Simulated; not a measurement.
# Ga2Zr4, PBE: a self-consistent calculation at fixed positions

Program: an electronic-structure code (development build), plane waves with its own PAW datasets. The cell is strained, with displaced atoms. It was generated, and needn't be a real material.

## Input

Lengths are in Å, energies in eV and positions fractional. Keys for the starting density, mixing and convergence are left out.

```yaml
crystal:
  lattice:
    - [-0.051419, -0.099618, 5.499148]
    - [3.432738, -3.28359, 2.779307]
    - [3.419213, 3.218645, -2.842747]
  atoms:
    - { symbol: Ga, position: [0.230636, 0.986495, 0.028042] }
    - { symbol: Ga, position: [0.773742, 0.986646, 0.022142] }
    - { symbol: Zr, position: [0.695672, 0.468802, 0.791738] }
    - { symbol: Zr, position: [0.139018, 0.176059, 0.488097] }
    - { symbol: Zr, position: [0.313347, 0.493636, 0.162955] }
    - { symbol: Zr, position: [0.854909, 0.820616, 0.490475] }
kpoints:
  mp_grid: { grid: [5, 4, 4], shift: [0.0, 0.5, 0.0] }
magnetization:
  spin_polarized: false
scf:
  occupations: { method: gaussian, width: 0.0121 }
  lower_state_search: "off"
hamiltonian:
  pseudopotentials: { kind: paw }
  xc: pbe
basis:
  ecutwfc: 420
```

## Result

- Free energy: -24303.1930 eV per cell, -4050.5322 eV per atom (its zero depends on the PAW datasets)
- Energy extrapolated to zero smearing: -24303.1928 eV per cell
- Valence electrons: 74
- k-points at the start of the run: 40
- Spin: not polarised

Electrons near each atom are the smooth valence density's integral over a sphere (radii in Å: Ga 1.40, Zr 1.40). The spheres may overlap, only waves up to 11 Å⁻¹ are summed, and the values aren't ionic charges.

| Atom | Electrons |
|---|---|
| Ga 1 | 12.52 |
| Ga 2 | 12.52 |
| Zr 3 | 10.05 |
| Zr 4 | 10.05 |
| Zr 5 | 10.11 |
| Zr 6 | 10.03 |

Long-wave Fourier components of the smooth valence density, as its integral over the cell times exp(-iG·r), in electrons:

| h k l | d, Å | Re | Im |
|---|---|---|---|
| 0 1 0 | 4.724 | 12.3 | -0.14 |
| 0 0 1 | 4.630 | 11.1 | -3.70 |
| 1 0 -1 | 4.327 | 4.69 | -1.08 |
| 1 1 -1 | 4.248 | -0.53 | 1.05 |
| 1 1 0 | 4.247 | 3.01 | 0.65 |
| 1 0 0 | 4.094 | 7.14 | 0.33 |
| 0 1 1 | 3.425 | 9.18 | -3.04 |
| 0 1 -1 | 3.199 | 6.89 | 5.03 |
| 2 1 -1 | 2.748 | 3.74 | -4.57 |
| 1 0 -2 | 2.668 | 17.9 | -2.71 |
| 1 2 0 | 2.665 | -12.7 | -1.11 |
| 1 -1 -1 | 2.663 | -14.7 | 2.95 |
| 1 2 -1 | 2.608 | 18.0 | 0.92 |
| 1 1 -2 | 2.594 | -10.7 | 3.29 |

This state isn't known to be the ground state.
